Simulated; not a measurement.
# Cr2Cl2O2, LDA with spin-orbit coupling: a self-consistent calculation at fixed positions

Program: an electronic-structure code (development build), plane waves with its own PAW datasets. The cell is a known structure type with other elements put in, at an estimated volume. It was generated, and needn't be a real material.

## Input

Lengths are in Å, energies in eV and positions fractional. Keys for the starting density, mixing and convergence are left out.

```yaml
crystal:
  lattice:
    - [3.770539, 0.0, 0.0]
    - [0.0, 3.29174, 0.0]
    - [0.0, 0.0, 7.890201]
  atoms:
    - { symbol: Cr, position: [0.0, 0.5, 0.1148], spin: 3, spin_axis: [-0.72971, -0.37337, 0.57281] }
    - { symbol: Cr, position: [0.5, 0.0, 0.8852], spin: 3, spin_axis: [-0.72971, -0.37337, 0.57281] }
    - { symbol: Cl, position: [0.0, 0.0, 0.3279] }
    - { symbol: Cl, position: [0.5, 0.5, 0.6721] }
    - { symbol: O, position: [0.0, 0.0, 0.9542] }
    - { symbol: O, position: [0.5, 0.5, 0.0458] }
kpoints:
  mp_grid: { grid: [5, 6, 3], shift: [0.5, 0.0, 0.0] }
magnetization:
  noncollinear: true
  spin_orbit: true
scf:
  occupations: { method: gaussian, width: 0.0309 }
hamiltonian:
  pseudopotentials: { kind: paw_fr }
  xc: lda
basis:
  ecutwfc: 420
```

## Result

- Free energy: -9848.5367 eV per cell, -1641.4228 eV per atom (its zero depends on the PAW datasets)
- Energy extrapolated to zero smearing: -9848.5367 eV per cell
- Valence electrons: 54
- k-points at the start of the run: 46
- Spin: spinor wavefunctions
- Total spin moment of the cell: about (-5.4, -0.1, 2.7) μB

Electrons near each atom are the smooth valence density's integral over a sphere (radii in Å: Cr 1.40, Cl 1.28, O 0.95). The spheres may overlap, only waves up to 11 Å⁻¹ are summed, and the values aren't ionic charges. The spin moments are the program's own, under a smooth weight round each atom that overlaps its neighbours', so an atom can show some of a neighbour's spin and they needn't add up to the total.

| Atom | Electrons | Spin moment (x, y, z), μB |
|---|---|---|
| Cr 1 | 13.77 | -2.34, -0.06, 1.18 |
| Cr 2 | 13.77 | -2.34, -0.06, 1.18 |
| Cl 3 | 6.21 | -0.06, 0.00, 0.03 |
| Cl 4 | 6.21 | -0.06, 0.00, 0.03 |
| O 5 | 5.69 | -0.39, -0.01, 0.20 |
| O 6 | 5.69 | -0.39, -0.01, 0.20 |

Long-wave Fourier components of the smooth valence density, as its integral over the cell times exp(-iG·r), in electrons:

| h k l | d, Å | Re | Im |
|---|---|---|---|
| 0 0 1 | 7.890 | 24.5 | 0.00 |
| 0 0 2 | 3.945 | 5.94 | 0.00 |
| 1 0 1 | 3.402 | 0.00 | -17.6 |
| 1 0 -1 | 3.402 | 0.00 | 17.6 |
| 0 1 1 | 3.038 | 0.00 | 8.59 |
| 0 1 -1 | 3.038 | 0.00 | -8.59 |
| 1 0 2 | 2.726 | 0.00 | -7.93 |
| 1 0 -2 | 2.726 | 0.00 | 7.93 |
| 0 0 3 | 2.630 | 1.35 | 0.00 |
| 0 1 2 | 2.527 | 0.00 | 24.9 |
| 0 1 -2 | 2.527 | 0.00 | -24.9 |
| 1 1 0 | 2.480 | -3.57 | 0.00 |
| 1 -1 0 | 2.480 | -3.57 | 0.00 |
| 1 1 1 | 2.366 | -6.75 | 0.00 |

This state isn't known to be the ground state.
